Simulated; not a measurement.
# Zr2Mo4, PBEsol with spin-orbit coupling: a self-consistent calculation at fixed positions

Program: an electronic-structure code (development build), plane waves with its own PAW datasets. The cell matches entry 4031681 of the Crystallography Open Database, at 0.975 times its volume per atom.

## Input

Lengths are in Å, energies in eV and positions fractional. Keys for the starting density, mixing and convergence are left out.

```yaml
crystal:
  lattice:
    - [0.0, 3.77262102, 3.77262102]
    - [3.77262102, 0.0, 3.77262102]
    - [3.77262102, 3.77262102, 0.0]
  atoms:
    - { symbol: Zr, position: [0.0, 0.0, 0.0] }
    - { symbol: Zr, position: [0.25, 0.25, 0.25] }
    - { symbol: Mo, position: [0.625, 0.625, 0.625], spin: 2, spin_axis: [-0.45438, -0.85634, -0.24541] }
    - { symbol: Mo, position: [0.125, 0.625, 0.625], spin: 2, spin_axis: [-0.45438, -0.85634, -0.24541] }
    - { symbol: Mo, position: [0.625, 0.625, 0.125], spin: 2, spin_axis: [-0.45438, -0.85634, -0.24541] }
    - { symbol: Mo, position: [0.625, 0.125, 0.625], spin: 2, spin_axis: [-0.45438, -0.85634, -0.24541] }
kpoints:
  mp_grid: { grid: [4, 4, 4], shift: [0.0, 0.0, 0.0] }
magnetization:
  noncollinear: true
  spin_orbit: true
scf:
  occupations: { method: gaussian, width: 0.0349 }
hamiltonian:
  pseudopotentials: { kind: paw_fr }
  xc: pbesol
basis:
  ecutwfc: 420
```

## Result

- Free energy: -27854.2921 eV per cell, -4642.3820 eV per atom (its zero depends on the PAW datasets)
- Energy extrapolated to zero smearing: -27854.2921 eV per cell
- Valence electrons: 80
- k-points at the start of the run: 36
- Spin: spinor wavefunctions, with every site's spin moment under 0.01 μB

Electrons near each atom are the smooth valence density's integral over a sphere (radii in Å: Zr 1.40, Mo 1.40). The spheres may overlap, only waves up to 11 Å⁻¹ are summed, and the values aren't ionic charges.

| Atom | Electrons |
|---|---|
| Zr 1 | 10.02 |
| Zr 2 | 10.02 |
| Mo 3 | 12.91 |
| Mo 4 | 12.91 |
| Mo 5 | 12.91 |
| Mo 6 | 12.91 |

Long-wave Fourier components of the smooth valence density, as its integral over the cell times exp(-iG·r), in electrons:

| h k l | d, Å | Re | Im |
|---|---|---|---|
| 0 0 1 | 4.356 | -6.36 | 6.36 |
| 0 1 0 | 4.356 | -6.36 | 6.36 |
| 1 0 0 | 4.356 | -6.36 | 6.36 |
| 1 1 1 | 4.356 | -6.36 | -6.36 |
| 0 1 -1 | 2.668 | 10.1 | 0.00 |
| 1 0 -1 | 2.668 | 10.1 | 0.00 |
| 1 1 2 | 2.668 | 10.1 | 0.00 |
| 1 -1 0 | 2.668 | 10.1 | 0.00 |
| 1 2 1 | 2.668 | 10.1 | 0.00 |
| 2 1 1 | 2.668 | 10.1 | 0.00 |
| 0 1 2 | 2.275 | 11.5 | 11.5 |
| 0 2 1 | 2.275 | 11.5 | 11.5 |
| 1 0 2 | 2.275 | 11.5 | 11.5 |
| 1 1 -1 | 2.275 | 11.5 | -11.5 |

This state isn't known to be the ground state.
